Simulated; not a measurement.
# Ti2Pr2Ge2, PBE +U: a self-consistent calculation at fixed positions

Program: an electronic-structure code (development build), plane waves with its own PAW datasets. The cell is strained, with displaced atoms. It was generated, and needn't be a real material.

## Input

Lengths are in Å, energies in eV and positions fractional. Keys for the starting density, mixing and convergence are left out.

```yaml
crystal:
  lattice:
    - [4.202155, -0.025906, 0.0539]
    - [-0.025906, 4.049723, -0.028875]
    - [0.10306, -0.05521, 7.791079]
  atoms:
    - { symbol: Ti, position: [0.774239, 0.272161, 0.006468], spin: 1.0 }
    - { symbol: Ti, position: [0.269824, 0.818971, 0.005737], spin: 1.0 }
    - { symbol: Pr, position: [0.249763, 0.253388, 0.641321], spin: 2.0 }
    - { symbol: Pr, position: [0.730383, 0.77134, 0.329907], spin: 2.0 }
    - { symbol: Ge, position: [0.254721, 0.2508, 0.225662], spin: 0.0 }
    - { symbol: Ge, position: [0.791297, 0.74755, 0.772696], spin: 0.0 }
kpoints:
  mp_grid: { grid: [4, 5, 3], shift: [0.5, 0.0, 0.0] }
magnetization:
  spin_polarized: true
scf:
  occupations: { method: fermi_dirac }
hamiltonian:
  pseudopotentials: { kind: paw }
  xc: pbe
  hubbard:
    projectors: all-electron-ortho-atomic
    sites:
      - { species: Pr, l: f, u_eff: 4.63 }
      - { species: Ti, l: d, u_eff: 4.92 }
basis:
  ecutwfc: 420
```

## Result

- Free energy: -27452.4184 eV per cell, -4575.4031 eV per atom (its zero depends on the PAW datasets)
- Energy extrapolated to zero smearing: -27452.3818 eV per cell
- Valence electrons: 78
- k-points at the start of the run: 30
- Spin: collinear
- Total spin moment of the cell: about 9.7 μB

Electrons near each atom are the smooth valence density's integral over a sphere (radii in Å: Ti 1.40, Pr 1.40, Ge 1.40). The spheres may overlap, only waves up to 11 Å⁻¹ are summed, and the values aren't ionic charges. The spin moments are the program's own, from other spheres that don't overlap.

| Atom | Electrons | Spin moment, μB |
|---|---|---|
| Ti 1 | 10.95 | 1.65 |
| Ti 2 | 10.96 | 1.49 |
| Pr 3 | 10.42 | 2.19 |
| Pr 4 | 10.48 | 2.23 |
| Ge 5 | 13.32 | -0.09 |
| Ge 6 | 13.17 | -0.13 |

Long-wave Fourier components of the smooth valence density, as its integral over the cell times exp(-iG·r), in electrons:

| h k l | d, Å | Re | Im |
|---|---|---|---|
| 0 0 1 | 7.788 | 13.3 | -1.97 |
| 1 0 0 | 4.201 | 1.87 | -0.48 |
| 0 1 0 | 4.049 | 3.18 | -0.81 |
| 0 0 2 | 3.894 | -9.71 | -2.59 |
| 1 0 1 | 3.738 | -8.22 | 4.82 |
| 1 0 -1 | 3.658 | 10.3 | -2.94 |
| 0 1 -1 | 3.613 | 11.8 | 1.43 |
| 0 1 1 | 3.572 | -7.87 | -0.87 |
| 1 -1 0 | 2.933 | 15.3 | -3.47 |
| 1 1 0 | 2.898 | -16.4 | -3.03 |
| 1 0 2 | 2.893 | -16.5 | -1.33 |
| 0 1 -2 | 2.827 | 16.7 | -2.78 |
| 1 0 -2 | 2.820 | 13.0 | -1.66 |
| 0 1 2 | 2.787 | -12.8 | -1.81 |

This state isn't known to be the ground state. An open f shell has many self-consistent states, and a run often ends in a higher one.
